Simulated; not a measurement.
# ReTmO6Ba2, PBE: a self-consistent calculation at fixed positions

Program: an electronic-structure code (development build), plane waves with its own PAW datasets. The cell is strained, with displaced atoms. It was generated, and needn't be a real material.

## Input

Lengths are in Å, energies in eV and positions fractional. Keys for the starting density, mixing and convergence are left out.

```yaml
crystal:
  lattice:
    - [-0.058932, 4.120842, 4.021303]
    - [4.119502, -0.063874, 4.026246]
    - [4.157715, 4.163998, -0.102087]
  atoms:
    - { symbol: Re, position: [0.993194, 0.014978, 0.00585] }
    - { symbol: Tm, position: [0.497754, 0.501141, 0.495402] }
    - { symbol: O, position: [0.753626, 0.253276, 0.246917] }
    - { symbol: O, position: [0.244685, 0.74755, 0.249756] }
    - { symbol: O, position: [0.258885, 0.743396, 0.747416] }
    - { symbol: O, position: [0.74525, 0.248473, 0.764426] }
    - { symbol: O, position: [0.248074, 0.260646, 0.751899] }
    - { symbol: O, position: [0.761349, 0.743676, 0.25008] }
    - { symbol: Ba, position: [0.240687, 0.254137, 0.257997] }
    - { symbol: Ba, position: [0.760387, 0.754951, 0.74717] }
kpoints:
  mp_grid: { grid: [4, 4, 4], shift: [0.5, 0.5, 0.0] }
magnetization:
  spin_polarized: false
scf:
  occupations: { method: fermi_dirac }
  lower_state_search: "off"
hamiltonian:
  pseudopotentials: { kind: paw }
  xc: pbe
basis:
  ecutwfc: 420
```

## Result

- Free energy: -39092.1137 eV per cell, -3909.2114 eV per atom (its zero depends on the PAW datasets)
- Energy extrapolated to zero smearing: -39091.9350 eV per cell
- Valence electrons: 94
- k-points at the start of the run: 32
- Spin: not polarised

Electrons near each atom are the smooth valence density's integral over a sphere (radii in Å: Re 1.40, Tm 1.40, O 0.95, Ba 1.40). The spheres may overlap, only waves up to 11 Å⁻¹ are summed, and the values aren't ionic charges.

| Atom | Electrons |
|---|---|
| Re 1 | 13.77 |
| Tm 2 | 21.77 |
| O 3 | 5.72 |
| O 4 | 5.70 |
| O 5 | 5.66 |
| O 6 | 5.68 |
| O 7 | 5.72 |
| O 8 | 5.70 |
| Ba 9 | 7.38 |
| Ba 10 | 7.38 |

Long-wave Fourier components of the smooth valence density, as its integral over the cell times exp(-iG·r), in electrons:

| h k l | d, Å | Re | Im |
|---|---|---|---|
| 0 0 1 | 4.850 | -7.78 | -0.96 |
| 0 1 0 | 4.789 | -8.91 | -0.85 |
| 1 0 0 | 4.782 | -6.88 | 0.16 |
| 1 1 1 | 4.691 | -8.12 | -1.58 |
| 1 0 1 | 4.173 | 28.4 | 0.60 |
| 0 1 1 | 4.167 | 28.3 | -1.32 |
| 1 1 0 | 4.073 | 28.3 | 0.55 |
| 1 -1 0 | 2.957 | 21.2 | 1.72 |
| 0 1 -1 | 2.954 | 21.3 | -1.62 |
| 1 0 -1 | 2.948 | 21.1 | 1.88 |
| 1 1 2 | 2.941 | 21.0 | -0.55 |
| 1 2 1 | 2.879 | 20.5 | -0.78 |
| 2 1 1 | 2.878 | 20.6 | 0.07 |
| 1 0 2 | 2.531 | -8.28 | -1.17 |

This state isn't known to be the ground state.
